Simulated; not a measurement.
# Tl4O2, a composed functional: a self-consistent calculation at fixed positions

Program: an electronic-structure code (development build), plane waves with its own PAW datasets. The cell matches entry 1528007 of the Crystallography Open Database, at 0.995 times its volume per atom.

## Input

Lengths are in Å, energies in eV and positions fractional. Keys for the starting density, mixing and convergence are left out.

```yaml
crystal:
  lattice:
    - [1.754958, 3.039672, 0.0]
    - [-1.754958, 3.039672, 0.0]
    - [0.0, -2.026448, 12.591507]
  atoms:
    - { symbol: Tl, position: [0.29, 0.29, 0.87] }
    - { symbol: Tl, position: [0.71, 0.71, 0.13] }
    - { symbol: Tl, position: [0.123, 0.123, 0.369] }
    - { symbol: Tl, position: [0.877, 0.877, 0.631] }
    - { symbol: O, position: [0.417, 0.417, 0.251] }
    - { symbol: O, position: [0.583, 0.583, 0.749] }
kpoints:
  mp_grid: { grid: [6, 6, 2], shift: [0.0, 0.0, 0.5] }
magnetization:
  spin_polarized: false
scf:
  occupations: { method: gaussian, width: 0.1262 }
  lower_state_search: "off"
hamiltonian:
  pseudopotentials: { kind: paw }
  xc: { exchange: r2scan, correlation: pbesol }
basis:
  ecutwfc: 500
```

## Result

- Free energy: -47030.5556 eV per cell, -7838.4259 eV per atom (its zero depends on the PAW datasets)
- Energy extrapolated to zero smearing: -47030.5556 eV per cell
- Valence electrons: 64
- k-points at the start of the run: 21
- Spin: not polarised

Electrons near each atom are the smooth valence density's integral over a sphere (radii in Å: Tl 1.40, O 0.95). The spheres may overlap, only waves up to 11 Å⁻¹ are summed, and the values aren't ionic charges.

| Atom | Electrons |
|---|---|
| Tl 1 | 11.21 |
| Tl 2 | 11.21 |
| Tl 3 | 11.22 |
| Tl 4 | 11.22 |
| O 5 | 5.59 |
| O 6 | 5.59 |

Long-wave Fourier components of the smooth valence density, as its integral over the cell times exp(-iG·r), in electrons:

| h k l | d, Å | Re | Im |
|---|---|---|---|
| 0 0 1 | 12.591 | 0.03 | 0.00 |
| 0 0 2 | 6.296 | -14.3 | 0.00 |
| 0 0 3 | 4.197 | 0.42 | 0.00 |
| 0 0 4 | 3.148 | -19.4 | 0.00 |
| 0 1 0 | 3.030 | -1.42 | 0.00 |
| 1 0 0 | 3.030 | -1.42 | 0.00 |
| 1 1 -1 | 3.030 | -1.42 | 0.00 |
| 0 1 -1 | 3.001 | -7.29 | 0.00 |
| 1 0 -1 | 3.001 | -7.29 | 0.00 |
| 1 1 0 | 3.001 | -7.29 | 0.00 |
| 0 1 1 | 2.893 | -10.7 | 0.00 |
| 1 0 1 | 2.893 | -10.7 | 0.00 |
| 1 1 -2 | 2.893 | -10.7 | 0.00 |
| 0 1 -2 | 2.820 | -14.6 | 0.00 |

This state isn't known to be the ground state.
